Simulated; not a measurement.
# Rb2Hg2H8, PBE: a self-consistent calculation at fixed positions

Program: an electronic-structure code (development build), plane waves with its own PAW datasets. The cell is a known structure type with other elements put in, then strained and with its atoms displaced. It was generated, and needn't be a real material.

## Input

Lengths are in Å, energies in eV and positions fractional. Keys for the starting density, mixing and convergence are left out.

```yaml
crystal:
  lattice:
    - [-0.071416, 5.501295, -0.020786]
    - [5.508081, -0.071416, -0.009721]
    - [2.725922, 2.731167, -4.331657]
  atoms:
    - { symbol: Rb, position: [0.243372, 0.260945, 0.515474] }
    - { symbol: Rb, position: [0.74152, 0.753265, 0.505979] }
    - { symbol: Hg, position: [0.495954, 0.031483, 0.989724] }
    - { symbol: Hg, position: [0.015626, 0.517008, 0.96751] }
    - { symbol: H, position: [0.480052, 0.228373, 0.809417] }
    - { symbol: H, position: [0.81311, 0.317462, 0.152779] }
    - { symbol: H, position: [0.679308, 0.93411, 0.88606] }
    - { symbol: H, position: [0.08936, 0.530404, 0.149735] }
    - { symbol: H, position: [0.543939, 0.061657, 0.137827] }
    - { symbol: H, position: [0.235681, 0.44152, 0.819969] }
    - { symbol: H, position: [0.289574, 0.799676, 0.152995] }
    - { symbol: H, position: [0.950799, 0.696022, 0.847325] }
kpoints:
  mp_grid: { grid: [4, 4, 4], shift: [0.0, 0.5, 0.0] }
magnetization:
  spin_polarized: false
scf:
  occupations: { method: fermi_dirac }
  lower_state_search: "off"
hamiltonian:
  pseudopotentials: { kind: paw }
  xc: pbe
basis:
  ecutwfc: 420
```

## Result

- Free energy: -34247.4700 eV per cell, -2853.9558 eV per atom (its zero depends on the PAW datasets)
- Energy extrapolated to zero smearing: -34247.4350 eV per cell
- Valence electrons: 66
- k-points at the start of the run: 32
- Spin: not polarised

Electrons near each atom are the smooth valence density's integral over a sphere (radii in Å: Rb 1.40, Hg 1.40, H 0.66). The spheres may overlap, only waves up to 11 Å⁻¹ are summed, and the values aren't ionic charges.

| Atom | Electrons |
|---|---|
| Rb 1 | 7.57 |
| Rb 2 | 7.56 |
| Hg 3 | 20.78 |
| Hg 4 | 20.60 |
| H 5 | 1.56 |
| H 6 | 1.52 |
| H 7 | 1.36 |
| H 8 | 1.04 |
| H 9 | 1.80 |
| H 10 | 1.06 |
| H 11 | 1.16 |
| H 12 | 1.76 |

Long-wave Fourier components of the smooth valence density, as its integral over the cell times exp(-iG·r), in electrons:

| h k l | d, Å | Re | Im |
|---|---|---|---|
| 1 0 1 | 4.654 | 0.23 | 0.12 |
| 0 1 1 | 4.650 | 0.79 | -3.81 |
| 0 1 0 | 4.635 | -0.90 | -1.56 |
| 1 0 0 | 4.622 | -0.45 | -2.18 |
| 0 0 1 | 4.316 | 22.6 | 5.09 |
| 1 -1 0 | 3.943 | -21.5 | -2.37 |
| 1 1 1 | 3.842 | -21.8 | 0.96 |
| 1 -1 1 | 2.915 | -32.5 | -3.68 |
| 1 -1 -1 | 2.907 | -33.2 | -2.94 |
| 1 1 2 | 2.881 | -32.8 | -3.02 |
| 1 1 0 | 2.859 | -32.3 | 6.72 |
| 0 2 1 | 2.753 | 29.6 | -5.01 |
| 2 0 1 | 2.750 | 29.8 | 1.72 |
| 1 0 2 | 2.558 | -1.08 | 2.15 |

This state isn't known to be the ground state.
